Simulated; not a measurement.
# Tm2N2, PBE with spin-orbit coupling: a self-consistent calculation at fixed positions

Program: an electronic-structure code (development build), plane waves with its own PAW datasets. The cell is a known structure type with other elements put in, at an estimated volume. It was generated, and needn't be a real material.

## Input

Lengths are in Å, energies in eV and positions fractional. Keys for the starting density, mixing and convergence are left out.

```yaml
crystal:
  lattice:
    - [2.417678, 4.835356, 2.417678]
    - [2.417678, 0.0, 2.417678]
    - [-2.417678, 0.0, 2.417678]
  atoms:
    - { symbol: Tm, position: [0.0, 0.0, 0.0], spin: 2, spin_axis: [0.40825, 0.8165, 0.40825] }
    - { symbol: Tm, position: [0.5, 0.0, 0.5], spin: 2, spin_axis: [0.40825, 0.8165, 0.40825] }
    - { symbol: "N", position: [0.0, 0.5, 0.5] }
    - { symbol: "N", position: [0.5, 0.5, 0.0] }
kpoints:
  mp_grid: { grid: [4, 6, 5], shift: [0.0, 0.0, 0.0] }
magnetization:
  noncollinear: true
  spin_orbit: true
scf:
  occupations: { method: fermi_dirac }
hamiltonian:
  pseudopotentials: { kind: paw_fr }
  xc: pbe
basis:
  ecutwfc: 420
```

## Result

- Free energy: -26627.1592 eV per cell, -6656.7898 eV per atom (its zero depends on the PAW datasets)
- Energy extrapolated to zero smearing: -26626.9772 eV per cell
- Valence electrons: 56
- k-points at the start of the run: 42
- Spin: spinor wavefunctions
- Total spin moment of the cell: about (2.0, -0.1, 2.0) μB

Electrons near each atom are the smooth valence density's integral over a sphere (radii in Å: Tm 1.40, N 1.02). The spheres may overlap, only waves up to 11 Å⁻¹ are summed, and the values aren't ionic charges. The spin moments are the program's own, under a smooth weight round each atom that overlaps its neighbours', so an atom can show some of a neighbour's spin and they needn't add up to the total.

| Atom | Electrons | Spin moment (x, y, z), μB |
|---|---|---|
| Tm 1 | 20.89 | 0.93, -0.04, 0.93 |
| Tm 2 | 20.89 | 0.93, -0.04, 0.93 |
| N 3 | 4.81 | 0.07, 0.00, 0.07 |
| N 4 | 4.81 | 0.07, 0.00, 0.07 |

Long-wave Fourier components of the smooth valence density, as its integral over the cell times exp(-iG·r), in electrons:

| h k l | d, Å | Re | Im |
|---|---|---|---|
| 0 1 0 | 2.792 | 23.4 | 0.00 |
| 1 0 1 | 2.792 | 23.4 | 0.00 |
| 1 0 -1 | 2.792 | 23.4 | 0.00 |
| 2 1 0 | 2.792 | 23.4 | 0.00 |
| 1 1 1 | 2.418 | 32.8 | 0.00 |
| 1 1 -1 | 2.418 | 32.8 | 0.00 |
| 2 0 0 | 2.418 | 32.7 | 0.00 |
| 0 0 2 | 1.710 | 22.1 | 0.00 |
| 1 -1 1 | 1.710 | 22.1 | 0.00 |
| 1 -1 -1 | 1.710 | 22.1 | 0.00 |
| 2 2 0 | 1.710 | 22.1 | 0.00 |
| 3 1 1 | 1.710 | 22.1 | 0.00 |
| 3 1 -1 | 1.710 | 22.1 | 0.00 |
| 0 1 2 | 1.458 | 13.6 | 0.00 |

A later search on this cell and these settings reached a state 5.1 meV per atom lower, so the state above isn't the ground state. An open f shell has many self-consistent states, and a run often ends in a higher one.
